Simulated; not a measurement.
# O8Li4V4, PBE +U: a self-consistent calculation at fixed positions

Program: an electronic-structure code (development build), plane waves with its own PAW datasets. The cell is a known structure type with other elements put in, at an estimated volume. It was generated, and needn't be a real material.

## Input

Lengths are in Å, energies in eV and positions fractional. Keys for the starting density, mixing and convergence are left out.

```yaml
crystal:
  lattice:
    - [4.48735602, 2.68300636, 0.0]
    - [4.48735602, -2.68300636, 0.0]
    - [0.0, 0.0, 5.93610474]
  atoms:
    - { symbol: O, position: [0.0, 0.25, 0.875] }
    - { symbol: O, position: [0.5, 0.75, 0.875] }
    - { symbol: O, position: [0.0, 0.75, 0.125] }
    - { symbol: O, position: [0.5, 0.25, 0.125] }
    - { symbol: Li, position: [0.25, 0.0, 0.125] }
    - { symbol: Li, position: [0.75, 0.5, 0.125] }
    - { symbol: Li, position: [0.25, 0.5, 0.875] }
    - { symbol: Li, position: [0.75, 0.0, 0.875] }
    - { symbol: V, position: [0.25, 0.0, 0.625], spin: 2.0 }
    - { symbol: V, position: [0.75, 0.5, 0.625], spin: 2.0 }
    - { symbol: V, position: [0.25, 0.5, 0.375], spin: -2.0 }
    - { symbol: V, position: [0.75, 0.0, 0.375], spin: -2.0 }
    - { symbol: O, position: [0.0, 0.25, 0.375] }
    - { symbol: O, position: [0.5, 0.75, 0.375] }
    - { symbol: O, position: [0.0, 0.75, 0.625] }
    - { symbol: O, position: [0.5, 0.25, 0.625] }
kpoints:
  mp_grid: { grid: [4, 4, 3], shift: [0.5, 0.5, 0.5] }
magnetization:
  spin_polarized: true
scf:
  occupations: { method: fermi_dirac }
hamiltonian:
  pseudopotentials: { kind: paw }
  xc: pbe
  hubbard:
    projectors: all-electron-ortho-atomic
    sites: [{ species: V, l: d, u_eff: 4.03 }]
basis:
  ecutwfc: 420
```

## Result

- Free energy: -17010.2083 eV per cell, -1063.1380 eV per atom (its zero depends on the PAW datasets)
- Energy extrapolated to zero smearing: -17010.2076 eV per cell
- Valence electrons: 112
- k-points at the start of the run: 24 (the crystal's symmetry wasn't imposed)
- Spin: collinear
- Total spin moment of the cell: about 0.0 μB

Electrons near each atom are the smooth valence density's integral over a sphere (radii in Å: O 0.95, Li 1.40, V 1.40). The spheres may overlap, only waves up to 11 Å⁻¹ are summed, and the values aren't ionic charges. The spin moments are the program's own, from other spheres that don't overlap.

| Atom | Electrons | Spin moment, μB |
|---|---|---|
| O 1 | 5.72 | -0.02 |
| O 2 | 5.72 | -0.02 |
| O 3 | 5.72 | 0.02 |
| O 4 | 5.72 | 0.02 |
| Li 5 | 3.67 | 0.00 |
| Li 6 | 3.67 | 0.00 |
| Li 7 | 3.67 | 0.00 |
| Li 8 | 3.67 | 0.00 |
| V 9 | 12.71 | 1.52 |
| V 10 | 12.71 | 1.52 |
| V 11 | 12.71 | -1.52 |
| V 12 | 12.71 | -1.52 |
| O 13 | 5.78 | 0.00 |
| O 14 | 5.78 | 0.00 |
| O 15 | 5.78 | 0.00 |
| O 16 | 5.78 | 0.00 |

Long-wave Fourier components of the smooth valence density, as its integral over the cell times exp(-iG·r), in electrons:

| h k l | d, Å | Re | Im |
|---|---|---|---|
| 0 0 1 | 5.936 | -24.3 | 0.00 |
| 1 1 1 | 3.580 | 20.3 | -0.06 |
| 1 1 -1 | 3.580 | -20.3 | 0.06 |
| 0 0 2 | 2.968 | 0.03 | 0.00 |
| 1 1 2 | 2.475 | -4.11 | 0.01 |
| 1 1 -2 | 2.475 | 4.11 | -0.01 |
| 1 -1 1 | 2.445 | 14.9 | 0.00 |
| 1 -1 -1 | 2.445 | -14.9 | 0.00 |
| 0 2 0 | 2.303 | 4.22 | 0.02 |
| 2 0 0 | 2.303 | -4.22 | -0.02 |
| 2 2 0 | 2.244 | -60.4 | 0.00 |
| 0 2 1 | 2.147 | -13.1 | -0.10 |
| 0 2 -1 | 2.147 | -13.1 | -0.10 |
| 2 0 1 | 2.147 | 13.1 | 0.10 |

This state isn't known to be the ground state.
